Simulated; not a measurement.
# TmRh2Ge2, a composed functional: a self-consistent calculation at fixed positions

Program: an electronic-structure code (development build), plane waves with its own PAW datasets. The cell matches entry 1538023 of the Crystallography Open Database, at 0.987 times its volume per atom.

## Input

Lengths are in Å, energies in eV and positions fractional. Keys for the starting density, mixing and convergence are left out.

```yaml
crystal:
  lattice:
    - [-2.02261969, 2.02261969, 5.04236151]
    - [2.02261969, -2.02261969, 5.04236151]
    - [2.02261969, 2.02261969, -5.04236151]
  atoms:
    - { symbol: Tm, position: [0.0, 0.0, 0.0] }
    - { symbol: Rh, position: [0.75, 0.25, 0.5] }
    - { symbol: Rh, position: [0.25, 0.75, 0.5] }
    - { symbol: Ge, position: [0.375, 0.375, 0.0] }
    - { symbol: Ge, position: [0.625, 0.625, 0.0] }
kpoints:
  mp_grid: { grid: [5, 5, 6], shift: [0.0, 0.0, 0.5] }
magnetization:
  spin_polarized: false
scf:
  occupations: { method: fermi_dirac, width: 0.1188 }
  lower_state_search: "off"
hamiltonian:
  pseudopotentials: { kind: paw }
  xc:
    exchange: { pbe: { weight: 1.0, kappa: 1.048, mu: 0.2504 } }
    correlation: pbe
basis:
  ecutwfc: 420
```

## Result

- Free energy: -34446.5717 eV per cell, -6889.3143 eV per atom (its zero depends on the PAW datasets)
- Energy extrapolated to zero smearing: -34446.3216 eV per cell
- Valence electrons: 85
- k-points at the start of the run: 45
- Spin: not polarised

Electrons near each atom are the smooth valence density's integral over a sphere (radii in Å: Tm 1.40, Rh 1.40, Ge 1.40). The spheres may overlap, only waves up to 11 Å⁻¹ are summed, and the values aren't ionic charges.

| Atom | Electrons |
|---|---|
| Tm 1 | 20.89 |
| Rh 2 | 16.62 |
| Rh 3 | 16.62 |
| Ge 4 | 13.61 |
| Ge 5 | 13.61 |

Long-wave Fourier components of the smooth valence density, as its integral over the cell times exp(-iG·r), in electrons:

| h k l | d, Å | Re | Im |
|---|---|---|---|
| 1 1 -1 | 5.042 | -9.02 | 0.00 |
| 0 1 0 | 3.755 | 2.35 | 0.00 |
| 0 1 -1 | 3.755 | 2.35 | 0.00 |
| 1 0 0 | 3.755 | 2.35 | 0.00 |
| 1 0 -1 | 3.755 | 2.35 | 0.00 |
| 0 0 1 | 2.860 | 13.5 | 0.00 |
| 1 -1 0 | 2.860 | 13.5 | 0.00 |
| 1 2 -2 | 2.585 | 26.8 | 0.00 |
| 1 2 -1 | 2.585 | 26.8 | 0.00 |
| 2 1 -1 | 2.585 | 26.8 | 0.00 |
| 2 1 -2 | 2.585 | 26.8 | 0.00 |
| 2 2 -2 | 2.521 | 14.7 | 0.00 |
| 0 2 -1 | 2.488 | 31.8 | 0.00 |
| 1 1 0 | 2.488 | 31.8 | 0.00 |

This state isn't known to be the ground state.
